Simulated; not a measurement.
# Ag4Br4, r2SCAN: a self-consistent calculation at fixed positions

Program: an electronic-structure code (development build), plane waves with its own PAW datasets. The cell is strained, with displaced atoms. It was generated, and needn't be a real material.

## Input

Lengths are in Å, energies in eV and positions fractional. Keys for the starting density, mixing and convergence are left out.

```yaml
crystal:
  lattice:
    - [-5.546577, 0.003442, 0.009156]
    - [-0.009156, 0.066078, 5.677174]
    - [2.765268, 5.736933, 2.900087]
  atoms:
    - { symbol: Ag, position: [0.041562, 0.014183, 0.026823] }
    - { symbol: Ag, position: [0.502517, 0.490585, 0.990746] }
    - { symbol: Ag, position: [0.771801, 0.751449, 0.488891] }
    - { symbol: Ag, position: [0.223632, 0.2832, 0.495676] }
    - { symbol: Br, position: [0.735859, 0.269336, 0.483933] }
    - { symbol: Br, position: [0.236995, 0.719056, 0.532844] }
    - { symbol: Br, position: [0.990144, 0.471822, 0.972746] }
    - { symbol: Br, position: [0.469817, 0.008531, 0.979223] }
kpoints:
  mp_grid: { grid: [4, 4, 3], shift: [0.5, 0.5, 0.5] }
magnetization:
  spin_polarized: false
scf:
  occupations: { method: fermi_dirac }
  lower_state_search: "off"
hamiltonian:
  pseudopotentials: { kind: paw }
  xc: r2scan
basis:
  ecutwfc: 500
```

## Result

- Free energy: -41589.8158 eV per cell, -5198.7270 eV per atom (its zero depends on the PAW datasets)
- Energy extrapolated to zero smearing: -41589.8158 eV per cell
- Valence electrons: 104
- k-points at the start of the run: 24
- Spin: not polarised

Electrons near each atom are the smooth valence density's integral over a sphere (radii in Å: Ag 1.40, Br 1.40). The spheres may overlap, only waves up to 11 Å⁻¹ are summed, and the values aren't ionic charges.

| Atom | Electrons |
|---|---|
| Ag 1 | 18.03 |
| Ag 2 | 17.99 |
| Ag 3 | 18.01 |
| Ag 4 | 17.97 |
| Br 5 | 6.16 |
| Br 6 | 6.27 |
| Br 7 | 6.23 |
| Br 8 | 6.21 |

Long-wave Fourier components of the smooth valence density, as the integral over the cell of the density times exp(-iG·r), in electrons:

| h k l | d, Å | Re | Im |
|---|---|---|---|
| 0 0 1 | 5.705 | -0.19 | -1.22 |
| 0 1 1 | 5.130 | 3.82 | -7.66 |
| 0 1 0 | 5.035 | -4.81 | -3.32 |
| 1 0 0 | 4.991 | 4.36 | -4.48 |
| 1 0 -1 | 4.986 | -7.13 | -1.20 |
| 1 1 0 | 3.973 | -0.75 | -2.23 |
| 1 -1 -1 | 3.961 | 1.20 | -2.57 |
| 1 1 1 | 3.287 | 39.0 | -9.26 |
| 1 -1 -2 | 3.277 | 39.3 | 0.84 |
| 1 1 -1 | 3.235 | 40.1 | -7.75 |
| 1 -1 0 | 3.230 | 39.2 | -0.83 |
| 0 1 2 | 3.194 | -3.47 | -8.74 |
| 1 0 1 | 3.138 | -3.56 | -6.45 |
| 1 0 -2 | 3.135 | 6.80 | 2.00 |

This state isn't known to be the ground state.
